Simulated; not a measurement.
# As4Mn2, PBE: a self-consistent calculation at fixed positions

Program: an electronic-structure code (development build), plane waves with its own PAW datasets. The cell is a known structure type with other elements put in, then strained and with its atoms displaced. It was generated, and needn't be a real material.

## Input

Lengths are in Å, energies in eV and positions fractional. Keys for the starting density, mixing and convergence are left out.

```yaml
crystal:
  lattice:
    - [3.616517, 0.03124, -0.004053]
    - [0.03124, 3.602109, -0.006406]
    - [-0.008302, -0.013121, 7.377291]
  atoms:
    - { symbol: As, position: [0.006156, 0.507909, 0.328282] }
    - { symbol: As, position: [0.502269, 0.991349, 0.669908] }
    - { symbol: As, position: [0.00196, 0.02442, 0.995622] }
    - { symbol: As, position: [0.505909, 0.492096, 0.99643] }
    - { symbol: Mn, position: [0.026483, 0.512196, 0.746189] }
    - { symbol: Mn, position: [0.498286, 0.988196, 0.265879] }
kpoints:
  mp_grid: { grid: [5, 5, 3], shift: [0.0, 0.0, 0.5] }
magnetization:
  spin_polarized: false
scf:
  occupations: { method: fermi_dirac }
  lower_state_search: "off"
hamiltonian:
  pseudopotentials: { kind: paw }
  xc: pbe
basis:
  ecutwfc: 420
```

## Result

- Free energy: -27219.0733 eV per cell, -4536.5122 eV per atom (its zero depends on the PAW datasets)
- Energy extrapolated to zero smearing: -27218.8982 eV per cell
- Valence electrons: 90
- k-points at the start of the run: 38
- Spin: not polarised

Electrons near each atom are the smooth valence density's integral over a sphere (radii in Å: As 1.40, Mn 1.40). The spheres may overlap, only waves up to 11 Å⁻¹ are summed, and the values aren't ionic charges.

| Atom | Electrons |
|---|---|
| As 1 | 14.01 |
| As 2 | 14.00 |
| As 3 | 14.39 |
| As 4 | 14.39 |
| Mn 5 | 14.64 |
| Mn 6 | 14.50 |

Long-wave Fourier components of the smooth valence density, as its integral over the cell times exp(-iG·r), in electrons:

| h k l | d, Å | Re | Im |
|---|---|---|---|
| 0 0 1 | 7.377 | 12.7 | 0.68 |
| 0 0 2 | 3.689 | -12.8 | 2.75 |
| 1 0 0 | 3.616 | -0.15 | -2.06 |
| 0 1 0 | 3.602 | -0.13 | 0.68 |
| 1 0 -1 | 3.250 | -0.26 | -2.75 |
| 1 0 1 | 3.244 | 2.17 | 3.63 |
| 0 1 -1 | 3.241 | -1.04 | 0.45 |
| 0 1 1 | 3.232 | -1.05 | -5.93 |
| 1 0 -2 | 2.585 | -0.56 | -11.0 |
| 0 1 -2 | 2.582 | 0.22 | 9.03 |
| 1 0 2 | 2.579 | 0.13 | 15.0 |
| 1 1 0 | 2.574 | -18.4 | 0.53 |
| 0 1 2 | 2.572 | 0.29 | -16.5 |
| 1 -1 0 | 2.530 | -18.4 | 2.41 |

This state isn't known to be the ground state.
